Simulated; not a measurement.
# K2Zn2Se2, r2SCAN with spin-orbit coupling: a self-consistent calculation at fixed positions

Program: an electronic-structure code (development build), plane waves with its own PAW datasets. The cell is a known structure type with other elements put in, at an estimated volume. It was generated, and needn't be a real material.

## Input

Lengths are in Å, energies in eV and positions fractional. Keys for the starting density, mixing and convergence are left out.

```yaml
crystal:
  lattice:
    - [4.471486, 0.0, 0.0]
    - [-2.235743, 3.872425, 0.0]
    - [0.0, 0.0, 10.341543]
  atoms:
    - { symbol: K, position: [0.0, 0.0, 0.0] }
    - { symbol: K, position: [0.0, 0.0, 0.5] }
    - { symbol: Zn, position: [0.3333, 0.6667, 0.75] }
    - { symbol: Zn, position: [0.6666, 0.3333, 0.25] }
    - { symbol: Se, position: [0.3333, 0.6667, 0.25] }
    - { symbol: Se, position: [0.6666, 0.3333, 0.75] }
kpoints:
  mp_grid: { grid: [5, 5, 2], shift: [0.0, 0.0, 0.0] }
magnetization:
  noncollinear: true
  spin_orbit: true
scf:
  occupations: { method: fermi_dirac, width: 0.0156 }
hamiltonian:
  pseudopotentials: { kind: paw_fr }
  xc: r2scan
basis:
  ecutwfc: 500
```

## Result

- Free energy: -20683.9251 eV per cell, -3447.3208 eV per atom (its zero depends on the PAW datasets)
- Energy extrapolated to zero smearing: -20683.9237 eV per cell
- Valence electrons: 74
- k-points at the start of the run: 18
- Spin: spinor wavefunctions, with every site's spin moment under 0.01 μB

Electrons near each atom are the smooth valence density's integral over a sphere (radii in Å: K 1.40, Zn 1.40, Se 1.40). The spheres may overlap, only waves up to 11 Å⁻¹ are summed, and the values aren't ionic charges.

| Atom | Electrons |
|---|---|
| K 1 | 7.82 |
| K 2 | 7.82 |
| Zn 3 | 11.13 |
| Zn 4 | 11.13 |
| Se 5 | 15.00 |
| Se 6 | 15.00 |

Long-wave Fourier components of the smooth valence density, as its integral over the cell times exp(-iG·r), in electrons:

| h k l | d, Å | Re | Im |
|---|---|---|---|
| 0 0 2 | 5.171 | -34.9 | 0.00 |
| 0 1 0 | 3.872 | -9.83 | 0.00 |
| 1 0 0 | 3.872 | -9.84 | -0.01 |
| 1 -1 0 | 3.872 | -9.84 | -0.01 |
| 0 1 1 | 3.627 | 5.12 | 0.00 |
| 0 1 -1 | 3.627 | -5.12 | 0.00 |
| 1 0 1 | 3.627 | -5.12 | 0.00 |
| 1 0 -1 | 3.627 | 5.12 | 0.00 |
| 1 -1 1 | 3.627 | 5.12 | 0.00 |
| 1 -1 -1 | 3.627 | -5.12 | 0.00 |
| 0 1 2 | 3.100 | 30.1 | 0.00 |
| 0 1 -2 | 3.100 | 30.1 | 0.00 |
| 1 0 2 | 3.100 | 30.1 | 0.01 |
| 1 0 -2 | 3.100 | 30.1 | 0.01 |

This state isn't known to be the ground state.
